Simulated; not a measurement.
# Na2Cr2As2F6SnCu, a composed functional: a self-consistent calculation at fixed positions

Program: an electronic-structure code (development build), plane waves with its own PAW datasets. The cell is a stack of two films. It was generated, and needn't be a real material.

## Input

Lengths are in Å, energies in eV and positions fractional. Keys for the starting density, mixing and convergence are left out.

```yaml
crystal:
  lattice:
    - [4.433098, 0.057806, 0.069245]
    - [-2.220436, -4.032748, -0.067984]
    - [0.212887, 0.119104, 13.052216]
  atoms:
    - { symbol: Na, position: [0.635514, 0.149089, 0.431597] }
    - { symbol: Na, position: [0.619416, 0.106973, 0.181098] }
    - { symbol: Cr, position: [0.266504, 0.392614, 0.29903], spin: 3.0 }
    - { symbol: Cr, position: [0.963153, 0.767916, 0.068855], spin: 3.0 }
    - { symbol: As, position: [0.254901, 0.424892, 0.063806] }
    - { symbol: As, position: [0.892788, 0.766232, 0.31614] }
    - { symbol: F, position: [0.011577, 0.030964, 0.90787] }
    - { symbol: F, position: [0.593438, 0.577394, 0.708213] }
    - { symbol: F, position: [0.352663, 0.631604, 0.899281] }
    - { symbol: F, position: [0.222481, 0.991869, 0.686005] }
    - { symbol: Sn, position: [0.300703, 0.338463, 0.803611] }
    - { symbol: Cu, position: [0.959374, 0.661004, 0.580207], spin: 1.0 }
    - { symbol: F, position: [0.99939, 0.355493, 0.692797] }
    - { symbol: F, position: [0.603394, 0.264724, 0.908496] }
kpoints:
  mp_grid: { grid: [5, 5, 2], shift: [0.0, 0.0, 0.5] }
magnetization:
  spin_polarized: true
scf:
  occupations: { method: fermi_dirac }
hamiltonian:
  pseudopotentials: { kind: paw }
  xc:
    exchange: { pbe: { weight: 1.0, kappa: 0.992, mu: 0.2325 } }
    correlation: { pbe: { weight: 1.0, beta: 0.0517 } }
basis:
  ecutwfc: 420
```

## Result

- Free energy: -37037.1618 eV per cell, -2645.5116 eV per atom (its zero depends on the PAW datasets)
- Energy extrapolated to zero smearing: -37037.1143 eV per cell
- Valence electrons: 151
- k-points at the start of the run: 25
- Spin: collinear
- Total spin moment of the cell: about 7.1 μB

Electrons near each atom are the smooth valence density's integral over a sphere (radii in Å: Na 1.40, Cr 1.40, As 1.40, F 0.96, Sn 1.40, Cu 1.40). The spheres may overlap, only waves up to 11 Å⁻¹ are summed, and the values aren't ionic charges. The spin moments are the program's own, from other spheres that don't overlap.

| Atom | Electrons | Spin moment, μB |
|---|---|---|
| Na 1 | 8.31 | 0.01 |
| Na 2 | 8.44 | 0.03 |
| Cr 3 | 13.08 | 3.39 |
| Cr 4 | 12.90 | 3.24 |
| As 5 | 13.97 | -0.27 |
| As 6 | 14.10 | -0.14 |
| F 7 | 6.76 | -0.01 |
| F 8 | 6.88 | 0.00 |
| F 9 | 6.87 | -0.02 |
| F 10 | 6.73 | 0.00 |
| Sn 11 | 13.72 | 0.00 |
| Cu 12 | 18.20 | 0.00 |
| F 13 | 6.74 | 0.00 |
| F 14 | 6.70 | -0.01 |

Long-wave Fourier components of the smooth valence density, as its integral over the cell times exp(-iG·r), in electrons:

| h k l | d, Å | Re | Im |
|---|---|---|---|
| 0 0 1 | 13.046 | 9.88 | 3.58 |
| 0 0 2 | 6.523 | -9.97 | -3.57 |
| 0 0 3 | 4.349 | 20.9 | 3.07 |
| 0 1 0 | 4.003 | -21.9 | 0.77 |
| 1 -1 0 | 3.900 | 19.7 | -14.0 |
| 1 0 0 | 3.855 | 20.0 | -11.3 |
| 0 1 -1 | 3.845 | -4.46 | -2.76 |
| 0 1 1 | 3.809 | 3.38 | -18.4 |
| 1 -1 1 | 3.774 | 19.7 | 19.3 |
| 1 0 1 | 3.717 | -0.27 | -16.5 |
| 1 -1 -1 | 3.700 | 8.77 | 16.2 |
| 1 0 -1 | 3.678 | -19.1 | -17.1 |
| 0 1 -2 | 3.438 | -14.9 | 5.16 |
| 1 -1 2 | 3.402 | -30.8 | 3.68 |

This state isn't known to be the ground state.
